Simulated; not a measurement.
# Li2Ti2Sb2O10, revPBE: a self-consistent calculation at fixed positions

Program: an electronic-structure code (development build), plane waves with its own PAW datasets. The cell is a known structure type with other elements put in, at an estimated volume. It was generated, and needn't be a real material.

## Input

Lengths are in Å, energies in eV and positions fractional. Keys for the starting density, mixing and convergence are left out.

```yaml
crystal:
  lattice:
    - [3.964702, 4.248034, 0.0]
    - [3.964702, -4.248034, 0.0]
    - [3.865508, 0.0, -6.819771]
  atoms:
    - { symbol: Li, position: [0.3128, 0.6872, 0.25] }
    - { symbol: Li, position: [0.6872, 0.3128, 0.75] }
    - { symbol: Ti, position: [0.0, 0.0, 0.0] }
    - { symbol: Ti, position: [0.0, 0.0, 0.5] }
    - { symbol: Sb, position: [0.36046, 0.63954, 0.75] }
    - { symbol: Sb, position: [0.63954, 0.36046, 0.25] }
    - { symbol: O, position: [0.0673, 0.9327, 0.25] }
    - { symbol: O, position: [0.9327, 0.0673, 0.75] }
    - { symbol: O, position: [0.6976, 0.7006, 0.1495] }
    - { symbol: O, position: [0.2994, 0.3024, 0.3505] }
    - { symbol: O, position: [0.3024, 0.2994, 0.8505] }
    - { symbol: O, position: [0.7006, 0.6976, 0.6495] }
    - { symbol: O, position: [0.2377, 0.7639, 0.94] }
    - { symbol: O, position: [0.2361, 0.7623, 0.56] }
    - { symbol: O, position: [0.7623, 0.2361, 0.06] }
    - { symbol: O, position: [0.7639, 0.2377, 0.44] }
kpoints:
  mp_grid: { grid: [4, 4, 3], shift: [0.5, 0.5, 0.5] }
magnetization:
  spin_polarized: false
scf:
  occupations: { method: fermi_dirac }
  lower_state_search: "off"
hamiltonian:
  pseudopotentials: { kind: paw }
  xc: revpbe
basis:
  ecutwfc: 420
```

## Result

- Free energy: -24090.5207 eV per cell, -1505.6575 eV per atom (its zero depends on the PAW datasets)
- Energy extrapolated to zero smearing: -24090.5206 eV per cell
- Valence electrons: 120
- k-points at the start of the run: 16
- Spin: not polarised

Electrons near each atom are the smooth valence density's integral over a sphere (radii in Å: Li 1.40, Ti 1.40, Sb 1.40, O 0.95). The spheres may overlap, only waves up to 11 Å⁻¹ are summed, and the values aren't ionic charges.

| Atom | Electrons |
|---|---|
| Li 1 | 2.86 |
| Li 2 | 2.86 |
| Ti 3 | 11.10 |
| Ti 4 | 11.10 |
| Sb 5 | 14.56 |
| Sb 6 | 14.56 |
| O 7 | 5.61 |
| O 8 | 5.61 |
| O 9 | 5.79 |
| O 10 | 5.79 |
| O 11 | 5.79 |
| O 12 | 5.79 |
| O 13 | 5.76 |
| O 14 | 5.76 |
| O 15 | 5.76 |
| O 16 | 5.76 |

Long-wave Fourier components of the smooth valence density, as its integral over the cell times exp(-iG·r), in electrons:

| h k l | d, Å | Re | Im |
|---|---|---|---|
| 0 1 0 | 5.355 | 7.30 | 0.00 |
| 1 0 0 | 5.355 | 7.30 | 0.00 |
| 0 1 1 | 5.314 | -17.3 | 0.00 |
| 1 0 1 | 5.314 | 17.3 | 0.00 |
| 1 -1 0 | 4.248 | 18.1 | 0.00 |
| 1 -1 1 | 3.606 | -22.5 | 0.00 |
| 1 -1 -1 | 3.606 | 22.5 | 0.00 |
| 0 1 -1 | 3.596 | 14.8 | 0.00 |
| 1 0 -1 | 3.596 | -14.8 | 0.00 |
| 0 1 2 | 3.559 | 41.8 | 0.00 |
| 1 0 2 | 3.559 | 41.8 | 0.00 |
| 1 1 0 | 3.449 | 52.2 | 0.00 |
| 0 0 2 | 3.410 | -9.07 | 0.00 |
| 1 1 2 | 3.406 | -9.40 | 0.00 |

This state isn't known to be the ground state.
